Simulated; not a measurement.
# ZnGd, PBE: a self-consistent calculation at fixed positions

Program: an electronic-structure code (development build), plane waves with its own PAW datasets. The cell is a known structure type with other elements put in, then strained and with its atoms displaced. It was generated, and needn't be a real material.

## Input

Lengths are in Å, energies in eV and positions fractional. Keys for the starting density, mixing and convergence are left out.

```yaml
crystal:
  lattice:
    - [3.628844, 0.021122, -0.000581]
    - [0.021122, 3.792693, 0.011642]
    - [-0.000581, 0.011642, 3.613396]
  atoms:
    - { symbol: Zn, position: [0.550744, 0.508348, 0.555595] }
    - { symbol: Gd, position: [0.021226, 0.940992, 0.959438] }
kpoints:
  mp_grid: { grid: [5, 5, 5], shift: [0.0, 0.5, 0.0] }
magnetization:
  spin_polarized: false
scf:
  occupations: { method: fermi_dirac }
  lower_state_search: "off"
hamiltonian:
  pseudopotentials: { kind: paw }
  xc: pbe
basis:
  ecutwfc: 420
```

## Result

- Free energy: -12644.7627 eV per cell, -6322.3814 eV per atom (its zero depends on the PAW datasets)
- Energy extrapolated to zero smearing: -12644.3494 eV per cell
- Valence electrons: 30
- k-points at the start of the run: 63
- Spin: not polarised

Electrons near each atom are the smooth valence density's integral over a sphere (radii in Å: Zn 1.40, Gd 1.40). The spheres may overlap, only waves up to 11 Å⁻¹ are summed, and the values aren't ionic charges.

| Atom | Electrons |
|---|---|
| Zn 1 | 11.20 |
| Gd 2 | 15.84 |

Long-wave Fourier components of the smooth valence density, as its integral over the cell times exp(-iG·r), in electrons:

| h k l | d, Å | Re | Im |
|---|---|---|---|
| 0 1 0 | 3.792 | 2.14 | 5.05 |
| 1 0 0 | 3.629 | 3.16 | 1.32 |
| 0 0 1 | 3.613 | 2.96 | 6.26 |
| 1 1 0 | 2.637 | 16.3 | -0.63 |
| 0 1 1 | 2.624 | 14.7 | 2.40 |
| 0 1 -1 | 2.608 | 16.6 | 3.33 |
| 1 -1 0 | 2.607 | 15.5 | -6.49 |
| 1 0 -1 | 2.561 | 16.0 | -3.21 |
| 1 0 1 | 2.560 | 15.0 | -3.63 |
| 1 1 1 | 2.134 | 1.56 | 7.89 |
| 1 1 -1 | 2.126 | 0.73 | 0.02 |
| 1 -1 -1 | 2.119 | -1.26 | -5.60 |
| 1 -1 1 | 2.110 | 1.68 | 2.01 |
| 0 2 0 | 1.896 | 10.5 | 3.47 |

This state isn't known to be the ground state.
